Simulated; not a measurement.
# Rh2Pb4, PBE with spin-orbit coupling: a self-consistent calculation at fixed positions

Program: an electronic-structure code (development build), plane waves with its own PAW datasets. The cell matches entry 1523056 of the Crystallography Open Database, at 0.998 times its volume per atom.

## Input

Lengths are in Å, energies in eV and positions fractional. Keys for the starting density, mixing and convergence are left out.

```yaml
crystal:
  lattice:
    - [-3.322959, 3.322959, 2.924264]
    - [3.322959, -3.322959, 2.924264]
    - [3.322959, 3.322959, -2.924264]
  atoms:
    - { symbol: Rh, position: [0.25, 0.25, 0.0], spin: 1, spin_axis: [0.60036, 0.60036, -0.52833] }
    - { symbol: Rh, position: [0.75, 0.75, 0.0], spin: 1, spin_axis: [0.60036, 0.60036, -0.52833] }
    - { symbol: Pb, position: [0.658, 0.158, 0.816] }
    - { symbol: Pb, position: [0.158, 0.342, 0.5] }
    - { symbol: Pb, position: [0.342, 0.842, 0.184] }
    - { symbol: Pb, position: [0.842, 0.658, 0.5] }
kpoints:
  mp_grid: { grid: [4, 4, 4], shift: [0.0, 0.0, 0.0] }
magnetization:
  noncollinear: true
  spin_orbit: true
scf:
  occupations: { method: fermi_dirac }
hamiltonian:
  pseudopotentials: { kind: paw_fr }
  xc: pbe
basis:
  ecutwfc: 420
```

## Result

- Free energy: -60589.8336 eV per cell, -10098.3056 eV per atom (its zero depends on the PAW datasets)
- Energy extrapolated to zero smearing: -60589.7893 eV per cell
- Valence electrons: 90
- k-points at the start of the run: 24
- Spin: spinor wavefunctions, with every site's spin moment under 0.01 μB

Electrons near each atom are the smooth valence density's integral over a sphere (radii in Å: Rh 1.40, Pb 1.40). The spheres may overlap, only waves up to 11 Å⁻¹ are summed, and the values aren't ionic charges.

| Atom | Electrons |
|---|---|
| Rh 1 | 16.21 |
| Rh 2 | 16.21 |
| Pb 3 | 12.13 |
| Pb 4 | 12.13 |
| Pb 5 | 12.13 |
| Pb 6 | 12.13 |

Long-wave Fourier components of the smooth valence density, as its integral over the cell times exp(-iG·r), in electrons:

| h k l | d, Å | Re | Im |
|---|---|---|---|
| 0 0 1 | 4.699 | 15.4 | 0.00 |
| 1 -1 0 | 4.699 | 15.4 | 0.00 |
| 1 -1 1 | 3.323 | 9.95 | 0.00 |
| 1 -1 -1 | 3.323 | 9.95 | 0.00 |
| 1 1 -1 | 2.924 | 8.15 | 0.00 |
| 2 -1 0 | 2.650 | 19.9 | 0.00 |
| 2 -1 -1 | 2.650 | -19.9 | 0.00 |
| 0 1 1 | 2.650 | 19.9 | 0.00 |
| 0 1 -2 | 2.650 | -19.9 | 0.00 |
| 1 0 1 | 2.650 | -19.9 | 0.00 |
| 1 0 -2 | 2.650 | 19.9 | 0.00 |
| 1 -2 0 | 2.650 | -19.9 | 0.00 |
| 1 -2 1 | 2.650 | 19.9 | 0.00 |
| 0 2 -1 | 2.483 | -25.0 | 0.00 |

This state isn't known to be the ground state.
